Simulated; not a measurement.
# Ba2CaTeS6, PBE: a self-consistent calculation at fixed positions

Program: an electronic-structure code (development build), plane waves with its own PAW datasets. The cell is a known structure type with other elements put in, then strained and with its atoms displaced. It was generated, and needn't be a real material.

## Input

Lengths are in Å, energies in eV and positions fractional. Keys for the starting density, mixing and convergence are left out.

```yaml
crystal:
  lattice:
    - [-0.01944, 4.667764, 4.660724]
    - [4.807519, -0.128761, 4.770044]
    - [4.757438, 4.727003, -0.078679]
  atoms:
    - { symbol: Ba, position: [0.249798, 0.26182, 0.229855] }
    - { symbol: Ba, position: [0.766611, 0.772895, 0.745104] }
    - { symbol: Ca, position: [0.020883, 0.022717, 0.990613] }
    - { symbol: Te, position: [0.517167, 0.512868, 0.499894] }
    - { symbol: S, position: [0.736011, 0.276113, 0.258281] }
    - { symbol: S, position: [0.247393, 0.753737, 0.273338] }
    - { symbol: S, position: [0.250371, 0.720241, 0.75131] }
    - { symbol: S, position: [0.757153, 0.265803, 0.737812] }
    - { symbol: S, position: [0.276912, 0.244611, 0.738808] }
    - { symbol: S, position: [0.726642, 0.756016, 0.255876] }
kpoints:
  mp_grid: { grid: [4, 3, 3], shift: [0.5, 0.5, 0.5] }
magnetization:
  spin_polarized: false
scf:
  occupations: { method: gaussian, width: 0.0114 }
  lower_state_search: "off"
hamiltonian:
  pseudopotentials: { kind: paw }
  xc: pbe
basis:
  ecutwfc: 420
```

## Result

- Free energy: -26115.7112 eV per cell, -2611.5711 eV per atom (its zero depends on the PAW datasets)
- Energy extrapolated to zero smearing: -26115.7112 eV per cell
- Valence electrons: 82
- k-points at the start of the run: 18
- Spin: not polarised

Electrons near each atom are the smooth valence density's integral over a sphere (radii in Å: Ba 1.40, Ca 1.40, Te 1.40, S 1.32). The spheres may overlap, only waves up to 11 Å⁻¹ are summed, and the values aren't ionic charges.

| Atom | Electrons |
|---|---|
| Ba 1 | 7.35 |
| Ba 2 | 7.36 |
| Ca 3 | 9.06 |
| Te 4 | 14.86 |
| S 5 | 5.56 |
| S 6 | 5.53 |
| S 7 | 5.62 |
| S 8 | 5.57 |
| S 9 | 5.56 |
| S 10 | 5.64 |

Long-wave Fourier components of the smooth valence density, as its integral over the cell times exp(-iG·r), in electrons:

| h k l | d, Å | Re | Im |
|---|---|---|---|
| 0 1 0 | 5.618 | -6.30 | -0.17 |
| 0 0 1 | 5.541 | -6.16 | 0.56 |
| 1 0 0 | 5.448 | -5.88 | 0.23 |
| 1 1 1 | 5.419 | -9.28 | 0.77 |
| 0 1 1 | 4.792 | 16.5 | -1.83 |
| 1 0 1 | 4.759 | 16.3 | -1.64 |
| 1 1 0 | 4.752 | 16.0 | -2.51 |
| 0 1 -1 | 3.431 | 17.9 | -3.18 |
| 1 -1 0 | 3.401 | 18.2 | -0.29 |
| 1 2 1 | 3.384 | 17.4 | -7.83 |
| 1 0 -1 | 3.364 | 17.9 | -3.55 |
| 1 1 2 | 3.353 | 17.8 | -1.81 |
| 2 1 1 | 3.298 | 16.9 | -4.86 |
| 1 -1 1 | 2.916 | -2.81 | 0.70 |

This state isn't known to be the ground state.
